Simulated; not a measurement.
# Sr2AuBrCl2, PBE: a self-consistent calculation at fixed positions

Program: an electronic-structure code (development build), plane waves with its own PAW datasets. The cell is a known structure type with other elements put in, then strained and with its atoms displaced. It was generated, and needn't be a real material.

## Input

Lengths are in Å, energies in eV and positions fractional. Keys for the starting density, mixing and convergence are left out.

```yaml
crystal:
  lattice:
    - [2.200603, 3.852598, 0.000243]
    - [-2.170756, 3.835366, -0.002983]
    - [-2.173087, 1.268971, 10.51202]
  atoms:
    - { symbol: Sr, position: [0.711261, 0.537873, 0.239663] }
    - { symbol: Sr, position: [0.252982, 0.507542, 0.754288] }
    - { symbol: Au, position: [0.486159, 0.009993, 0.487472] }
    - { symbol: Br, position: [0.018074, 0.967139, 0.011835] }
    - { symbol: Cl, position: [0.427909, 0.113697, 0.292551] }
    - { symbol: Cl, position: [0.57331, 0.859229, 0.698873] }
kpoints:
  mp_grid: { grid: [5, 5, 2], shift: [0.5, 0.5, 0.5] }
magnetization:
  spin_polarized: false
scf:
  occupations: { method: fermi_dirac }
  lower_state_search: "off"
hamiltonian:
  pseudopotentials: { kind: paw }
  xc: pbe
basis:
  ecutwfc: 420
```

## Result

- Free energy: -25184.0231 eV per cell, -4197.3372 eV per atom (its zero depends on the PAW datasets)
- Energy extrapolated to zero smearing: -25183.9834 eV per cell
- Valence electrons: 60
- k-points at the start of the run: 25
- Spin: not polarised

Electrons near each atom are the smooth valence density's integral over a sphere (radii in Å: Sr 1.40, Au 1.40, Br 1.40, Cl 1.28). The spheres may overlap, only waves up to 11 Å⁻¹ are summed, and the values aren't ionic charges.

| Atom | Electrons |
|---|---|
| Sr 1 | 8.21 |
| Sr 2 | 8.16 |
| Au 3 | 18.20 |
| Br 4 | 6.05 |
| Cl 5 | 6.80 |
| Cl 6 | 6.55 |

Long-wave Fourier components of the smooth valence density, as its integral over the cell times exp(-iG·r), in electrons:

| h k l | d, Å | Re | Im |
|---|---|---|---|
| 0 0 1 | 10.514 | -14.7 | -2.02 |
| 0 0 2 | 5.257 | -2.39 | 0.67 |
| 1 1 0 | 3.816 | -17.9 | -0.69 |
| 1 0 0 | 3.786 | -19.4 | -1.78 |
| 0 1 1 | 3.760 | -17.1 | -0.66 |
| 1 1 1 | 3.734 | 11.3 | 2.18 |
| 1 0 -1 | 3.705 | 12.2 | -1.31 |
| 0 1 0 | 3.684 | 12.2 | 2.11 |
| 0 0 3 | 3.505 | -4.49 | -3.52 |
| 1 1 -1 | 3.456 | 26.8 | -0.69 |
| 1 0 1 | 3.434 | 25.3 | 2.85 |
| 0 1 2 | 3.412 | 25.4 | 0.09 |
| 1 1 2 | 3.281 | -5.42 | -1.81 |
| 1 0 -2 | 3.262 | -4.59 | 0.79 |

This state isn't known to be the ground state.
